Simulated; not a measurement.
# CdMgGa2O6, HSE06: a self-consistent calculation at fixed positions

Program: an electronic-structure code (development build), plane waves with its own PAW datasets. The cell is a known structure type with other elements put in, then strained and with its atoms displaced. It was generated, and needn't be a real material.

## Input

Lengths are in Å, energies in eV and positions fractional. Keys for the starting density, mixing and convergence are left out.

```yaml
crystal:
  lattice:
    - [2.597889, 4.558574, -0.043924]
    - [-2.471628, 4.485677, -0.059801]
    - [-0.024759, -3.08011, 5.519506]
  atoms:
    - { symbol: Cd, position: [0.0159, 0.995782, 0.009493] }
    - { symbol: Mg, position: [0.480638, 0.478451, 0.530523] }
    - { symbol: Ga, position: [0.252749, 0.25766, 0.720915] }
    - { symbol: Ga, position: [0.735367, 0.753858, 0.277338] }
    - { symbol: O, position: [0.744823, 0.78111, 0.826252] }
    - { symbol: O, position: [0.319174, 0.78036, 0.84549] }
    - { symbol: O, position: [0.753174, 0.313939, 0.846689] }
    - { symbol: O, position: [0.237605, 0.220147, 0.159604] }
    - { symbol: O, position: [0.678633, 0.212199, 0.136401] }
    - { symbol: O, position: [0.214562, 0.707171, 0.164345] }
kpoints:
  mp_grid: { grid: [3, 3, 2], shift: [0, 0, 0] }
magnetization:
  spin_polarized: false
scf:
  occupations: { method: cold, width: 0.0557 }
hamiltonian:
  pseudopotentials: { kind: paw }
  xc: hse06
basis:
  ecutwfc: 420
```

## Result

The hybrid ran on the mesh above. Its free energy and density were then corrected to a 4×4×4 mesh, by adding the change that a PBE run showed between the two meshes.

- Free energy: -21129.4618 eV per cell, -2112.9462 eV per atom (its zero depends on the PAW datasets)
- Valence electrons: 92
- k-points at the start of the run: 10
- Spin: not polarised

Electrons near each atom are the smooth valence density's integral over a sphere (radii in Å: Cd 1.40, Mg 1.40, Ga 1.40, O 0.95). The spheres may overlap, only waves up to 11 Å⁻¹ are summed, and the values aren't ionic charges.

| Atom | Electrons |
|---|---|
| Cd 1 | 21.36 |
| Mg 2 | 8.94 |
| Ga 3 | 11.36 |
| Ga 4 | 11.34 |
| O 5 | 5.55 |
| O 6 | 5.65 |
| O 7 | 5.64 |
| O 8 | 5.68 |
| O 9 | 5.57 |
| O 10 | 5.71 |

Long-wave Fourier components of the smooth valence density, as its integral over the cell times exp(-iG·r), in electrons:

| h k l | d, Å | Re | Im |
|---|---|---|---|
| 0 0 1 | 5.484 | 23.2 | 1.06 |
| 1 1 -1 | 4.385 | 11.9 | -3.74 |
| 1 0 0 | 4.312 | 3.81 | -2.50 |
| 0 1 0 | 4.204 | 8.37 | -0.35 |
| 1 0 -1 | 3.940 | 11.1 | 3.02 |
| 1 1 0 | 3.922 | 9.88 | 0.88 |
| 0 1 -1 | 3.885 | 11.6 | 4.23 |
| 1 1 -2 | 3.078 | 27.4 | 4.32 |
| 1 0 1 | 3.020 | 27.4 | -2.85 |
| 0 1 1 | 2.969 | 30.7 | -2.68 |
| 0 0 2 | 2.742 | -7.41 | -4.60 |
| 1 0 -2 | 2.658 | 20.6 | -1.21 |
| 0 1 -2 | 2.650 | 19.5 | -3.12 |
| 1 1 1 | 2.631 | 16.5 | -1.80 |

This state isn't known to be the ground state.
